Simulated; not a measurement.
# Hg2I4Cl, r2SCAN: a self-consistent calculation at fixed positions

Program: an electronic-structure code (development build), plane waves with its own PAW datasets. The cell is a crystal's, with a point defect. It was generated, and needn't be a real material.

## Input

Lengths are in Å, energies in eV and positions fractional. Keys for the starting density, mixing and convergence are left out.

```yaml
crystal:
  lattice:
    - [4.572581, 0.023677, 0.001049]
    - [0.023677, 4.583099, 0.015052]
    - [0.002996, 0.042975, 13.040116]
  atoms:
    - { symbol: Hg, position: [0.258738, 0.753485, 0.262054] }
    - { symbol: Hg, position: [0.724329, 0.196595, 0.759736] }
    - { symbol: I, position: [0.309781, 0.229502, 0.389706] }
    - { symbol: I, position: [0.255777, 0.318383, 0.897854] }
    - { symbol: I, position: [0.761858, 0.777756, 0.619203] }
    - { symbol: I, position: [0.733688, 0.79509, 0.10314] }
    - { symbol: Cl, position: [0.815799, 0.686105, 0.398557] }
kpoints:
  mp_grid: { grid: [4, 4, 2], shift: [0.5, 0.5, 0.0] }
magnetization:
  spin_polarized: false
scf:
  occupations: { method: fermi_dirac }
  lower_state_search: "off"
hamiltonian:
  pseudopotentials: { kind: paw }
  xc: r2scan
total_charge: -2
basis:
  ecutwfc: 500
```

## Result

- Free energy: -58840.2194 eV per cell, -8405.7456 eV per atom (its zero depends on the PAW datasets)
- Energy extrapolated to zero smearing: -58840.1518 eV per cell
- Valence electrons: 117
- k-points at the start of the run: 16
- Spin: not polarised

Electrons near each atom are the smooth valence density's integral over a sphere (radii in Å: Hg 1.40, I 1.40, Cl 1.28). The spheres may overlap, only waves up to 11 Å⁻¹ are summed, and the values aren't ionic charges.

| Atom | Electrons |
|---|---|
| Hg 1 | 18.57 |
| Hg 2 | 18.66 |
| I 3 | 15.21 |
| I 4 | 15.17 |
| I 5 | 15.18 |
| I 6 | 15.15 |
| Cl 7 | 6.33 |

Long-wave Fourier components of the smooth valence density, as its integral over the cell times exp(-iG·r), in electrons:

| h k l | d, Å | Re | Im |
|---|---|---|---|
| 0 0 1 | 13.040 | -4.15 | -3.45 |
| 0 0 2 | 6.520 | -21.4 | 10.6 |
| 0 1 0 | 4.583 | 5.82 | 6.32 |
| 1 0 0 | 4.572 | -7.05 | 5.61 |
| 0 0 3 | 4.347 | 7.64 | -6.26 |
| 0 1 1 | 4.332 | 28.3 | -3.79 |
| 1 0 1 | 4.315 | -29.3 | -0.60 |
| 0 1 -1 | 4.315 | -33.3 | -5.83 |
| 1 0 -1 | 4.314 | 28.8 | -3.28 |
| 0 1 2 | 3.761 | 34.8 | -10.5 |
| 1 0 2 | 3.744 | 44.6 | -3.09 |
| 1 0 -2 | 3.743 | -39.6 | 3.01 |
| 0 1 -2 | 3.738 | -45.9 | 8.80 |
| 0 0 4 | 3.260 | -16.9 | -2.41 |

This state isn't known to be the ground state.
